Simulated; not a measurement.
# Y3Ag3Mg3, PBEsol: a self-consistent calculation at fixed positions

Program: an electronic-structure code (development build), plane waves with its own PAW datasets. The cell is a known structure type with other elements put in, at an estimated volume, with no exact symmetry. It was generated, and needn't be a real material.

## Input

Lengths are in Å, energies in eV and positions fractional. Keys for the starting density, mixing and convergence are left out.

```yaml
crystal:
  lattice:
    - [3.83150267, 6.61027965, -0.04716214]
    - [-3.76479062, 6.57176305, -0.01541118]
    - [-0.01714996, -0.0195134, 4.11771229]
  atoms:
    - { symbol: "Y", position: [0.586184, 0.413738, 0.543906] }
    - { symbol: "Y", position: [0.428704, 0.991206, 0.463118] }
    - { symbol: "Y", position: [0.985991, 0.57902, 0.466892] }
    - { symbol: Ag, position: [0.331873, 0.321261, 0.87798] }
    - { symbol: Ag, position: [0.688631, 0.667214, 0.029052] }
    - { symbol: Ag, position: [0.01657, 0.99792, 0.470489] }
    - { symbol: Mg, position: [0.214285, 0.770659, 0.977137] }
    - { symbol: Mg, position: [0.759152, 0.014206, 0.050452] }
    - { symbol: Mg, position: [0.029729, 0.226583, 0.004717] }
kpoints:
  mp_grid: { grid: [3, 3, 5], shift: [0.5, 0.0, 0.5] }
magnetization:
  spin_polarized: false
scf:
  occupations: { method: fermi_dirac, width: 0.0127 }
  lower_state_search: "off"
hamiltonian:
  pseudopotentials: { kind: paw }
  xc: pbesol
basis:
  ecutwfc: 420
```

## Result

- Free energy: -39689.6593 eV per cell, -4409.9621 eV per atom (its zero depends on the PAW datasets)
- Energy extrapolated to zero smearing: -39689.6572 eV per cell
- Valence electrons: 120
- k-points at the start of the run: 23
- Spin: not polarised

Electrons near each atom are the smooth valence density's integral over a sphere (radii in Å: Y 1.40, Ag 1.40, Mg 1.40). The spheres may overlap, only waves up to 11 Å⁻¹ are summed, and the values aren't ionic charges.

| Atom | Electrons |
|---|---|
| Y 1 | 8.80 |
| Y 2 | 8.84 |
| Y 3 | 8.87 |
| Ag 4 | 18.22 |
| Ag 5 | 18.21 |
| Ag 6 | 18.26 |
| Mg 7 | 9.05 |
| Mg 8 | 9.06 |
| Mg 9 | 9.08 |

Long-wave Fourier components of the smooth valence density, as its integral over the cell times exp(-iG·r), in electrons:

| h k l | d, Å | Re | Im |
|---|---|---|---|
| 1 0 0 | 6.610 | 6.73 | -0.76 |
| 1 1 0 | 6.590 | -0.59 | -1.00 |
| 0 1 0 | 6.553 | 6.07 | -1.01 |
| 0 0 1 | 4.117 | 14.1 | 2.20 |
| 2 1 0 | 3.820 | 27.8 | -8.17 |
| 1 -1 0 | 3.798 | 29.9 | -4.10 |
| 1 2 0 | 3.787 | 30.5 | 1.65 |
| 1 0 -1 | 3.514 | -22.4 | 10.9 |
| 1 1 -1 | 3.507 | -6.43 | 1.18 |
| 0 1 1 | 3.490 | -0.21 | -7.67 |
| 0 1 -1 | 3.482 | -22.2 | 11.3 |
| 1 1 1 | 3.477 | -23.1 | -2.34 |
| 1 0 1 | 3.476 | 2.85 | -4.97 |
| 2 0 0 | 3.305 | 1.36 | -5.27 |

This state isn't known to be the ground state.
